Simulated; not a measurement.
# Al2O2S4, PBE: a self-consistent calculation at fixed positions

Program: an electronic-structure code (development build), plane waves with its own PAW datasets. The cell is a known structure type with other elements put in, at an estimated volume. It was generated, and needn't be a real material.

## Input

Lengths are in Å, energies in eV and positions fractional. Keys for the starting density, mixing and convergence are left out.

```yaml
crystal:
  lattice:
    - [0.0, 5.392397, 0.0]
    - [5.392397, 0.0, 0.0]
    - [2.696198, 2.696198, -5.066078]
  atoms:
    - { symbol: Al, position: [0.5, 0.5, 0.0] }
    - { symbol: Al, position: [0.25, 0.75, 0.5] }
    - { symbol: O, position: [0.0, 0.0, 0.0] }
    - { symbol: O, position: [0.75, 0.25, 0.5] }
    - { symbol: S, position: [0.375, 0.385, 0.75] }
    - { symbol: S, position: [0.615, 0.125, 0.25] }
    - { symbol: S, position: [0.875, 0.865, 0.75] }
    - { symbol: S, position: [0.135, 0.625, 0.25] }
kpoints:
  mp_grid: { grid: [4, 4, 4], shift: [0.0, 0.0, 0.5] }
magnetization:
  spin_polarized: false
scf:
  occupations: { method: fermi_dirac }
  lower_state_search: "off"
hamiltonian:
  pseudopotentials: { kind: paw }
  xc: pbe
basis:
  ecutwfc: 420
```

## Result

- Free energy: -5812.3924 eV per cell, -726.5491 eV per atom (its zero depends on the PAW datasets)
- Energy extrapolated to zero smearing: -5812.2769 eV per cell
- Valence electrons: 42
- k-points at the start of the run: 11
- Spin: not polarised

Electrons near each atom are the smooth valence density's integral over a sphere (radii in Å: Al 1.40, O 0.95, S 1.32). The spheres may overlap, only waves up to 11 Å⁻¹ are summed, and the values aren't ionic charges.

| Atom | Electrons |
|---|---|
| Al 1 | 2.53 |
| Al 2 | 2.53 |
| O 3 | 5.29 |
| O 4 | 5.29 |
| S 5 | 5.27 |
| S 6 | 5.27 |
| S 7 | 5.27 |
| S 8 | 5.27 |

Long-wave Fourier components of the smooth valence density, as its integral over the cell times exp(-iG·r), in electrons:

| h k l | d, Å | Re | Im |
|---|---|---|---|
| 0 1 0 | 4.760 | 3.46 | -3.46 |
| 0 1 1 | 4.760 | 3.46 | 3.46 |
| 1 0 0 | 4.760 | 3.46 | 3.46 |
| 1 0 1 | 4.760 | 3.46 | -3.46 |
| 1 1 0 | 3.046 | 9.75 | 10.6 |
| 1 1 2 | 3.046 | 9.75 | -10.6 |
| 1 -1 1 | 3.046 | 9.75 | 10.6 |
| 1 -1 -1 | 3.046 | 9.75 | -10.6 |
| 0 1 2 | 2.862 | 4.06 | -4.06 |
| 0 1 -1 | 2.862 | 4.06 | 4.06 |
| 1 0 2 | 2.862 | 4.06 | 4.06 |
| 1 0 -1 | 2.862 | 4.06 | -4.06 |
| 0 2 1 | 2.696 | 0.31 | 0.00 |
| 2 0 1 | 2.696 | 0.31 | 0.00 |

This state isn't known to be the ground state.
